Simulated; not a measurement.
# S4Sb4I4, r2SCAN: a self-consistent calculation at fixed positions

Program: an electronic-structure code (development build), plane waves with its own PAW datasets. The cell is a slab in vacuum. It was generated, and needn't be a real material.

## Input

Lengths are in Å, energies in eV and positions fractional. Keys for the starting density, mixing and convergence are left out.

```yaml
crystal:
  lattice:
    - [9.352258, 0.0, 0.0]
    - [1.656698, 10.887234, 0.0]
    - [0.0, 0.0, 19.60988988]
  atoms:
    - { symbol: S, position: [0.877305, 0.079545, 0.43960569] }
    - { symbol: S, position: [0.243353, 0.997031, 0.48523074] }
    - { symbol: S, position: [0.373706, 0.477945, 0.45102209] }
    - { symbol: S, position: [0.723896, 0.593809, 0.46399017] }
    - { symbol: Sb, position: [0.255073, 0.221478, 0.55313081] }
    - { symbol: Sb, position: [0.032973, 0.963611, 0.55508039] }
    - { symbol: Sb, position: [0.650098, 0.371353, 0.43345475] }
    - { symbol: Sb, position: [0.456365, 0.678461, 0.498948] }
    - { symbol: I, position: [0.633353, 0.908692, 0.52542558] }
    - { symbol: I, position: [0.629611, 0.297277, 0.56654525] }
    - { symbol: I, position: [0.083315, 0.73344, 0.47262182] }
    - { symbol: I, position: [0.027934, 0.359689, 0.45469654] }
kpoints:
  mp_grid: { grid: [2, 2, 1], shift: [0.0, 0.0, 0.0] }
magnetization:
  spin_polarized: false
scf:
  occupations: { method: gaussian, width: 0.0164 }
  lower_state_search: "off"
hamiltonian:
  pseudopotentials: { kind: paw }
  xc: r2scan
efield:
  axis: 3
  dipole_correction: true
basis:
  ecutwfc: 500
```

## Result

- Free energy: -59728.1338 eV per cell, -4977.3445 eV per atom (its zero depends on the PAW datasets)
- Energy extrapolated to zero smearing: -59728.1314 eV per cell
- Valence electrons: 152
- k-points at the start of the run: 4
- Spin: not polarised

Electrons near each atom are the smooth valence density's integral over a sphere (radii in Å: S 1.32, Sb 1.40, I 1.40). The spheres may overlap, only waves up to 11 Å⁻¹ are summed, and the values aren't ionic charges.

| Atom | Electrons |
|---|---|
| S 1 | 4.89 |
| S 2 | 5.11 |
| S 3 | 5.11 |
| S 4 | 5.07 |
| Sb 5 | 12.72 |
| Sb 6 | 12.81 |
| Sb 7 | 12.81 |
| Sb 8 | 12.75 |
| I 9 | 14.99 |
| I 10 | 15.07 |
| I 11 | 15.00 |
| I 12 | 14.97 |

Long-wave Fourier components of the smooth valence density, as its integral over the cell times exp(-iG·r), in electrons:

| h k l | d, Å | Re | Im |
|---|---|---|---|
| 0 0 1 | 19.610 | -143 | -0.30 |
| 0 1 0 | 10.887 | -2.31 | -11.5 |
| 0 0 2 | 9.805 | 119 | 0.67 |
| 0 1 1 | 9.519 | 4.76 | 21.3 |
| 0 1 -1 | 9.519 | -1.27 | -4.71 |
| 1 0 0 | 9.246 | -0.97 | 3.44 |
| 1 0 1 | 8.363 | 2.93 | -7.48 |
| 1 0 -1 | 8.363 | -1.15 | 2.96 |
| 1 1 0 | 7.637 | 22.0 | -2.92 |
| 0 1 2 | 7.286 | -5.65 | -23.5 |
| 0 1 -2 | 7.286 | 5.19 | 24.0 |
| 1 1 1 | 7.116 | -23.1 | 1.03 |
| 1 1 -1 | 7.116 | -15.7 | 5.34 |
| 1 0 2 | 6.727 | -4.12 | 8.94 |

This state isn't known to be the ground state.
